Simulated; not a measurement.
# Ba3MgTa2O9, r2SCAN: a self-consistent calculation at fixed positions

Program: an electronic-structure code (development build), plane waves with its own PAW datasets. The cell matches entry 4000400 of the Crystallography Open Database, at 0.977 times its volume per atom.

## Input

Lengths are in Å, energies in eV and positions fractional. Keys for the starting density, mixing and convergence are left out.

```yaml
crystal:
  lattice:
    - [5.72954, 0.0, 0.0]
    - [-2.864765, 4.961926, 0.0]
    - [0.0, 0.0, 7.039321]
  atoms:
    - { symbol: Ba, position: [0.33333, 0.66667, 0.665] }
    - { symbol: Ba, position: [0.66667, 0.33333, 0.335] }
    - { symbol: Ba, position: [0.0, 0.0, 0.0] }
    - { symbol: Mg, position: [0.0, 0.0, 0.5] }
    - { symbol: Ta, position: [0.33333, 0.66667, 0.1776] }
    - { symbol: Ta, position: [0.66667, 0.33333, 0.8224] }
    - { symbol: O, position: [0.5, 0.0, 0.0] }
    - { symbol: O, position: [0.0, 0.5, 0.0] }
    - { symbol: O, position: [0.5, 0.5, 0.0] }
    - { symbol: O, position: [0.17082, 0.34164, 0.32515] }
    - { symbol: O, position: [0.65836, 0.82918, 0.32515] }
    - { symbol: O, position: [0.17082, 0.82918, 0.32515] }
    - { symbol: O, position: [0.34164, 0.17082, 0.67485] }
    - { symbol: O, position: [0.82918, 0.65836, 0.67485] }
    - { symbol: O, position: [0.82918, 0.17082, 0.67485] }
kpoints:
  mp_grid: { grid: [4, 4, 3], shift: [0.0, 0.0, 0.0] }
magnetization:
  spin_polarized: false
scf:
  occupations: { method: fermi_dirac, width: 0.0104 }
  lower_state_search: "off"
hamiltonian:
  pseudopotentials: { kind: paw }
  xc: r2scan
basis:
  ecutwfc: 500
```

## Result

- Free energy: -44851.8666 eV per cell, -2990.1244 eV per atom (its zero depends on the PAW datasets)
- Energy extrapolated to zero smearing: -44851.8666 eV per cell
- Valence electrons: 120
- k-points at the start of the run: 9
- Spin: not polarised

Electrons near each atom are the smooth valence density's integral over a sphere (radii in Å: Ba 1.40, Mg 1.40, Ta 1.40, O 0.95). The spheres may overlap, only waves up to 11 Å⁻¹ are summed, and the values aren't ionic charges.

| Atom | Electrons |
|---|---|
| Ba 1 | 7.42 |
| Ba 2 | 7.42 |
| Ba 3 | 7.42 |
| Mg 4 | 9.59 |
| Ta 5 | 11.99 |
| Ta 6 | 11.99 |
| O 7 | 5.80 |
| O 8 | 5.80 |
| O 9 | 5.80 |
| O 10 | 5.80 |
| O 11 | 5.80 |
| O 12 | 5.80 |
| O 13 | 5.80 |
| O 14 | 5.80 |
| O 15 | 5.80 |

Long-wave Fourier components of the smooth valence density, as its integral over the cell times exp(-iG·r), in electrons:

| h k l | d, Å | Re | Im |
|---|---|---|---|
| 0 0 1 | 7.039 | 1.99 | 0.00 |
| 1 0 0 | 4.962 | -2.08 | 0.00 |
| 1 -1 0 | 4.962 | -2.08 | 0.00 |
| 0 1 0 | 4.962 | -2.08 | 0.00 |
| 0 1 1 | 4.056 | 2.99 | 0.00 |
| 0 1 -1 | 4.056 | -24.6 | 0.00 |
| 1 0 1 | 4.056 | -24.6 | 0.00 |
| 1 0 -1 | 4.056 | 2.99 | 0.00 |
| 1 -1 1 | 4.056 | 2.99 | 0.00 |
| 1 -1 -1 | 4.056 | -24.6 | 0.00 |
| 0 0 2 | 3.520 | -4.19 | 0.00 |
| 0 1 2 | 2.871 | 15.3 | 0.00 |
| 0 1 -2 | 2.871 | 2.37 | 0.00 |
| 1 0 2 | 2.871 | 2.37 | 0.00 |

This state isn't known to be the ground state.
